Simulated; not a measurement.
# Fe4O8Ag4, PBE +U: a self-consistent calculation at fixed positions

Program: an electronic-structure code (development build), plane waves with its own PAW datasets. The cell matches entry 2105341 of the Crystallography Open Database, at 1.038 times its volume per atom.

## Input

Lengths are in Å, energies in eV and positions fractional. Keys for the starting density, mixing and convergence are left out.

```yaml
crystal:
  lattice:
    - [3.07722167, 0.0, 0.0]
    - [-3.07722167, 5.32990184, 0.0]
    - [0.0, 0.0, 12.55089259]
  atoms:
    - { symbol: Fe, position: [0.0, 0.0, 0.0] }
    - { symbol: Fe, position: [0.0, 0.5, 0.0] }
    - { symbol: Fe, position: [0.0, 0.0, 0.5] }
    - { symbol: Fe, position: [0.0, 0.5, 0.5] }
    - { symbol: O, position: [0.3333, 0.33335, 0.0833] }
    - { symbol: O, position: [0.3333, 0.83335, 0.0833] }
    - { symbol: O, position: [0.6666, 0.16665, 0.5833] }
    - { symbol: O, position: [0.6666, 0.66665, 0.5833] }
    - { symbol: O, position: [0.3333, 0.33335, 0.4167] }
    - { symbol: O, position: [0.3333, 0.83335, 0.4167] }
    - { symbol: O, position: [0.6667, 0.1667, 0.9167] }
    - { symbol: O, position: [0.6667, 0.6667, 0.9167] }
    - { symbol: Ag, position: [0.3333, 0.33335, 0.25] }
    - { symbol: Ag, position: [0.3333, 0.83335, 0.25] }
    - { symbol: Ag, position: [0.6666, 0.16665, 0.75] }
    - { symbol: Ag, position: [0.6666, 0.66665, 0.75] }
kpoints:
  mp_grid: { grid: [7, 4, 2], shift: [0.5, 0.5, 0.0] }
magnetization:
  spin_polarized: true
scf:
  occupations: { method: cold, width: 0.0458 }
hamiltonian:
  pseudopotentials: { kind: paw }
  xc: pbe
  hubbard:
    projectors: all-electron-ortho-atomic
    sites:
      - { species: Fe, l: d, u_eff: 6.79 }
      - { species: O, l: p, u_eff: 2.62 }
basis:
  ecutwfc: 420
```

## Result

- Free energy: -52800.0903 eV per cell, -3300.0056 eV per atom (its zero depends on the PAW datasets)
- Energy extrapolated to zero smearing: -52800.0903 eV per cell
- Valence electrons: 188
- k-points at the start of the run: 28
- Spin: collinear
- Total spin moment of the cell: about 0.0 μB

Electrons near each atom are the smooth valence density's integral over a sphere (radii in Å: Fe 1.40, O 0.95, Ag 1.40). The spheres may overlap, only waves up to 11 Å⁻¹ are summed, and the values aren't ionic charges. The spin moments are the program's own, from other spheres that don't overlap.

| Atom | Electrons | Spin moment, μB |
|---|---|---|
| Fe 1 | 15.46 | 4.09 |
| Fe 2 | 15.46 | 4.09 |
| Fe 3 | 15.46 | -4.09 |
| Fe 4 | 15.46 | -4.09 |
| O 5 | 5.74 | 0.24 |
| O 6 | 5.74 | 0.24 |
| O 7 | 5.74 | -0.24 |
| O 8 | 5.74 | -0.24 |
| O 9 | 5.74 | -0.24 |
| O 10 | 5.74 | -0.24 |
| O 11 | 5.74 | 0.24 |
| O 12 | 5.74 | 0.24 |
| Ag 13 | 18.08 | 0.00 |
| Ag 14 | 18.08 | 0.00 |
| Ag 15 | 18.08 | 0.00 |
| Ag 16 | 18.08 | 0.00 |

Long-wave Fourier components of the smooth valence density, as its integral over the cell times exp(-iG·r), in electrons:

| h k l | d, Å | Re | Im |
|---|---|---|---|
| 0 0 2 | 6.275 | 11.9 | 0.00 |
| 0 0 4 | 3.138 | 79.1 | 0.00 |
| 1 0 0 | 2.665 | 1.76 | -0.01 |
| 1 -2 0 | 2.665 | 1.76 | -0.01 |
| 0 2 0 | 2.665 | 1.78 | 0.00 |
| 1 0 1 | 2.607 | -53.0 | -0.01 |
| 1 0 -1 | 2.607 | 53.0 | 0.02 |
| 1 -2 1 | 2.607 | 53.0 | 0.02 |
| 1 -2 -1 | 2.607 | -53.0 | -0.02 |
| 0 2 1 | 2.607 | 53.0 | 0.00 |
| 0 2 -1 | 2.607 | -53.0 | 0.00 |
| 1 0 2 | 2.453 | 52.6 | 0.01 |
| 1 0 -2 | 2.453 | 52.6 | 0.00 |
| 1 -2 2 | 2.453 | 52.6 | 0.00 |

This state isn't known to be the ground state.
